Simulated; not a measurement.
# Co2O4H2Mn2Fe2, a composed functional +U: a self-consistent calculation at fixed positions

Program: an electronic-structure code (development build), plane waves with its own PAW datasets. The cell is a stack of two films. It was generated, and needn't be a real material.

## Input

Lengths are in Å, energies in eV and positions fractional. Keys for the starting density, mixing and convergence are left out.

```yaml
crystal:
  lattice:
    - [3.181468, 0.002682, -0.006755]
    - [-0.707742, 3.007787, 0.01759]
    - [-0.029619, 0.075004, 13.782276]
  atoms:
    - { symbol: Co, position: [0.329347, 0.472661, 0.080685], spin: 3.0 }
    - { symbol: Co, position: [0.996728, 0.835432, 0.315152], spin: 3.0 }
    - { symbol: O, position: [0.661745, 0.173745, 0.126901] }
    - { symbol: O, position: [0.352239, 0.500209, 0.37113] }
    - { symbol: O, position: [0.995156, 0.8425, 0.030428] }
    - { symbol: O, position: [0.639803, 0.181412, 0.2675] }
    - { symbol: H, position: [0.656183, 0.156024, 0.200844] }
    - { symbol: H, position: [0.311696, 0.477271, 0.433219] }
    - { symbol: Mn, position: [0.035233, 0.478224, 0.670761], spin: 4.5 }
    - { symbol: Mn, position: [0.563799, 0.02086, 0.901182], spin: 4.5 }
    - { symbol: Fe, position: [0.041985, 0.978348, 0.557585], spin: 4.0 }
    - { symbol: Fe, position: [0.563723, 0.497289, 0.787374], spin: 4.0 }
kpoints:
  mp_grid: { grid: [6, 6, 2], shift: [0.5, 0.5, 0.5] }
magnetization:
  spin_polarized: true
scf:
  occupations: { method: cold, width: 0.1112 }
hamiltonian:
  pseudopotentials: { kind: paw }
  xc: { exchange: { rpbe: 0.82, slater: 0.18 }, correlation: lyp }
  hubbard:
    projectors: all-electron-ortho-atomic
    sites:
      - { species: Co, l: d, u_eff: 2.36 }
      - { species: Fe, l: d, u_eff: 4.97 }
      - { species: Mn, l: d, u_eff: 5.22 }
basis:
  ecutwfc: 420
```

## Result

- Free energy: -29212.3915 eV per cell, -2434.3660 eV per atom (its zero depends on the PAW datasets)
- Energy extrapolated to zero smearing: -29212.3909 eV per cell
- Valence electrons: 122
- k-points at the start of the run: 36
- Spin: collinear
- Total spin moment of the cell: about 4.0 μB

Electrons near each atom are the smooth valence density's integral over a sphere (radii in Å: Co 1.39, O 0.95, H 0.66, Mn 1.40, Fe 1.40). The spheres may overlap, only waves up to 11 Å⁻¹ are summed, and the values aren't ionic charges. The spin moments are the program's own, from other spheres that don't overlap.

| Atom | Electrons | Spin moment, μB |
|---|---|---|
| Co 1 | 17.50 | -1.52 |
| Co 2 | 16.93 | 2.17 |
| O 3 | 5.95 | -0.08 |
| O 4 | 5.98 | 0.02 |
| O 5 | 5.63 | -0.01 |
| O 6 | 5.98 | 0.02 |
| H 7 | 1.65 | 0.00 |
| H 8 | 1.39 | 0.00 |
| Mn 9 | 14.71 | 3.81 |
| Mn 10 | 14.22 | 3.98 |
| Fe 11 | 15.53 | -2.48 |
| Fe 12 | 16.03 | -2.34 |

Long-wave Fourier components of the smooth valence density, as its integral over the cell times exp(-iG·r), in electrons:

| h k l | d, Å | Re | Im |
|---|---|---|---|
| 0 0 1 | 13.782 | 6.48 | 1.95 |
| 0 0 2 | 6.891 | -8.50 | -4.30 |
| 0 0 3 | 4.594 | 13.7 | -2.28 |
| 0 0 4 | 3.445 | -13.1 | -34.9 |
| 1 0 0 | 3.098 | 3.60 | -3.72 |
| 1 0 -1 | 3.023 | -25.6 | 9.52 |
| 1 0 1 | 3.021 | -35.4 | -1.56 |
| 0 1 0 | 3.008 | -4.48 | 2.31 |
| 0 1 1 | 2.946 | -2.29 | -17.3 |
| 0 1 -1 | 2.933 | -9.76 | 3.83 |
| 1 0 -2 | 2.827 | 16.1 | 4.12 |
| 1 0 2 | 2.823 | -7.02 | -30.4 |
| 0 1 2 | 2.768 | 5.83 | 13.4 |
| 0 0 5 | 2.756 | -22.4 | 4.98 |

This state isn't known to be the ground state.
